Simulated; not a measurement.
# Sn2Nb6, a composed functional: a self-consistent calculation at fixed positions

Program: an electronic-structure code (development build), plane waves with its own PAW datasets. The cell is strained, with displaced atoms. It was generated, and needn't be a real material.

## Input

Lengths are in Å, energies in eV and positions fractional. Keys for the starting density, mixing and convergence are left out.

```yaml
crystal:
  lattice:
    - [5.297869, 0.004089, 0.111037]
    - [0.004089, 5.23309, 0.030173]
    - [0.111037, 0.030173, 5.206006]
  atoms:
    - { symbol: Sn, position: [0.017498, 0.009493, 0.008789] }
    - { symbol: Sn, position: [0.503326, 0.468097, 0.505312] }
    - { symbol: Nb, position: [0.244413, 0.004318, 0.521343] }
    - { symbol: Nb, position: [0.494473, 0.772285, 0.008407] }
    - { symbol: Nb, position: [0.735906, 0.016825, 0.483716] }
    - { symbol: Nb, position: [0.505788, 0.245536, 0.994005] }
    - { symbol: Nb, position: [0.989989, 0.518741, 0.740648] }
    - { symbol: Nb, position: [0.998987, 0.503191, 0.237188] }
kpoints:
  mp_grid: { grid: [2, 2, 2], shift: [0, 0, 0] }
magnetization:
  spin_polarized: false
scf:
  occupations: { method: fermi_dirac }
hamiltonian:
  pseudopotentials: { kind: paw }
  xc:
    exchange: pbe
    correlation: pbe
    exx: [{ coeff: 0.259, omega: 1.031 }, { coeff: 0.074 }]
basis:
  ecutwfc: 420
```

## Result

The hybrid ran on the mesh above. Its free energy and density were then corrected to a 4×4×4 mesh, by adding the change that a PBE run showed between the two meshes.

- Free energy: -39383.1282 eV per cell, -4922.8910 eV per atom (its zero depends on the PAW datasets)
- Valence electrons: 106
- k-points at the start of the run: 8
- Spin: not polarised

Electrons near each atom are the smooth valence density's integral over a sphere (radii in Å: Sn 1.40, Nb 1.40). The spheres may overlap, only waves up to 11 Å⁻¹ are summed, and the values aren't ionic charges.

| Atom | Electrons |
|---|---|
| Sn 1 | 12.69 |
| Sn 2 | 12.68 |
| Nb 3 | 11.51 |
| Nb 4 | 11.50 |
| Nb 5 | 11.52 |
| Nb 6 | 11.56 |
| Nb 7 | 11.49 |
| Nb 8 | 11.49 |

Long-wave Fourier components of the smooth valence density, as its integral over the cell times exp(-iG·r), in electrons:

| h k l | d, Å | Re | Im |
|---|---|---|---|
| 1 0 0 | 5.294 | -0.64 | -0.32 |
| 0 1 0 | 5.233 | 2.00 | -3.02 |
| 0 0 1 | 5.202 | 0.33 | -0.06 |
| 1 0 1 | 3.792 | 4.51 | -1.92 |
| 1 1 0 | 3.724 | 1.58 | 0.73 |
| 1 -1 0 | 3.720 | -0.78 | -4.62 |
| 0 1 1 | 3.711 | 3.56 | 1.74 |
| 0 1 -1 | 3.668 | 3.74 | 2.91 |
| 1 0 -1 | 3.635 | 1.68 | -0.66 |
| 1 1 1 | 3.084 | -0.41 | -3.06 |
| 1 -1 1 | 3.057 | 2.64 | 1.62 |
| 1 -1 -1 | 2.995 | -4.02 | 1.28 |
| 1 1 -1 | 2.975 | -1.57 | -2.70 |
| 2 0 0 | 2.647 | 26.1 | -2.52 |

This state isn't known to be the ground state.
